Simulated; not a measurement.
# ErS2Tl, r2SCAN: a self-consistent calculation at fixed positions

Program: an electronic-structure code (development build), plane waves with its own PAW datasets. The cell is strained, with displaced atoms. It was generated, and needn't be a real material.

## Input

Lengths are in Å, energies in eV and positions fractional. Keys for the starting density, mixing and convergence are left out.

```yaml
crystal:
  lattice:
    - [1.875892, 3.368499, -0.009378]
    - [-1.938827, 3.404835, 0.022364]
    - [-1.977886, 1.161234, 7.277989]
  atoms:
    - { symbol: Er, position: [0.00151, 0.008096, 0.003799] }
    - { symbol: S, position: [0.283238, 0.458299, 0.793689] }
    - { symbol: S, position: [0.736103, 0.528299, 0.213316] }
    - { symbol: Tl, position: [0.500991, 0.998211, 0.497513] }
kpoints:
  mp_grid: { grid: [6, 6, 3], shift: [0.0, 0.5, 0.5] }
magnetization:
  spin_polarized: false
scf:
  occupations: { method: fermi_dirac }
  lower_state_search: standard
hamiltonian:
  pseudopotentials: { kind: paw }
  xc: r2scan
basis:
  ecutwfc: 500
```

## Result

- Free energy: -25372.8897 eV per cell, -6343.2224 eV per atom (its zero depends on the PAW datasets)
- Energy extrapolated to zero smearing: -25372.7086 eV per cell
- Valence electrons: 47
- k-points at the start of the run: 54
- Spin: not polarised

Electrons near each atom are the smooth valence density's integral over a sphere (radii in Å: Er 1.40, S 1.32, Tl 1.40). The spheres may overlap, only waves up to 11 Å⁻¹ are summed, and the values aren't ionic charges.

| Atom | Electrons |
|---|---|
| Er 1 | 20.00 |
| S 2 | 5.41 |
| S 3 | 5.42 |
| Tl 4 | 11.20 |

Long-wave Fourier components of the smooth valence density, as its integral over the cell times exp(-iG·r), in electrons:

| h k l | d, Å | Re | Im |
|---|---|---|---|
| 0 0 1 | 7.259 | 11.3 | -0.70 |
| 0 0 2 | 3.630 | 18.2 | -0.24 |
| 1 1 0 | 3.344 | 7.23 | -0.96 |
| 0 1 1 | 3.319 | 7.46 | -1.36 |
| 1 0 0 | 3.254 | 6.74 | -0.03 |
| 1 1 1 | 3.237 | 16.7 | -0.89 |
| 0 1 0 | 3.187 | 16.6 | -0.93 |
| 1 0 -1 | 3.166 | 16.5 | 0.28 |
| 0 1 2 | 2.874 | 25.4 | -1.12 |
| 1 1 -1 | 2.871 | 25.4 | -0.56 |
| 1 0 1 | 2.804 | 24.6 | -0.77 |
| 1 1 2 | 2.678 | 5.38 | -1.55 |
| 1 0 -2 | 2.645 | 5.78 | 0.76 |
| 0 1 -1 | 2.635 | 5.34 | -0.47 |

This state isn't known to be the ground state.
